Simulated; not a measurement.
# Ca2I, r2SCAN: a self-consistent calculation at fixed positions

Program: an electronic-structure code (development build), plane waves with its own PAW datasets. The cell is a crystal's, with a point defect. It was generated, and needn't be a real material.

## Input

Lengths are in Å, energies in eV and positions fractional. Keys for the starting density, mixing and convergence are left out.

```yaml
crystal:
  lattice:
    - [4.416214, 0.023295, 0.053809]
    - [-2.187933, 3.753985, 0.019216]
    - [-2.109038, 1.334958, 7.384179]
  atoms:
    - { symbol: Ca, position: [0.276948, 0.782525, 0.684688] }
    - { symbol: Ca, position: [0.763126, 0.240332, 0.337187] }
    - { symbol: I, position: [0.997471, 0.029976, 0.98455] }
kpoints:
  mp_grid: { grid: [5, 5, 3], shift: [0.0, 0.5, 0.5] }
magnetization:
  spin_polarized: false
scf:
  occupations: { method: fermi_dirac }
  lower_state_search: "off"
hamiltonian:
  pseudopotentials: { kind: paw }
  xc: r2scan
basis:
  ecutwfc: 500
```

## Result

- Free energy: -11173.5025 eV per cell, -3724.5008 eV per atom (its zero depends on the PAW datasets)
- Energy extrapolated to zero smearing: -11173.4577 eV per cell
- Valence electrons: 37
- k-points at the start of the run: 38
- Spin: not polarised

Electrons near each atom are the smooth valence density's integral over a sphere (radii in Å: Ca 1.40, I 1.40). The spheres may overlap, only waves up to 11 Å⁻¹ are summed, and the values aren't ionic charges.

| Atom | Electrons |
|---|---|
| Ca 1 | 8.32 |
| Ca 2 | 8.29 |
| I 3 | 15.12 |

Long-wave Fourier components of the smooth valence density, as its integral over the cell times exp(-iG·r), in electrons:

| h k l | d, Å | Re | Im |
|---|---|---|---|
| 0 0 1 | 7.392 | 7.10 | 2.06 |
| 1 0 0 | 3.791 | 11.5 | 0.23 |
| 1 -1 -1 | 3.732 | 16.7 | 1.39 |
| 0 1 0 | 3.697 | 13.3 | -2.30 |
| 0 0 2 | 3.696 | 4.57 | 3.33 |
| 1 -1 0 | 3.597 | -1.08 | 3.05 |
| 0 1 1 | 3.592 | -0.06 | 0.57 |
| 1 0 -1 | 3.579 | 0.78 | -0.30 |
| 1 0 1 | 3.199 | 20.9 | -0.84 |
| 1 -1 -2 | 3.117 | 17.9 | 0.71 |
| 0 1 -1 | 3.080 | 19.2 | -2.94 |
| 0 1 2 | 2.905 | 17.5 | -1.58 |
| 1 -1 1 | 2.895 | 15.0 | 2.21 |
| 1 0 -2 | 2.850 | 18.4 | -1.60 |

This state isn't known to be the ground state.
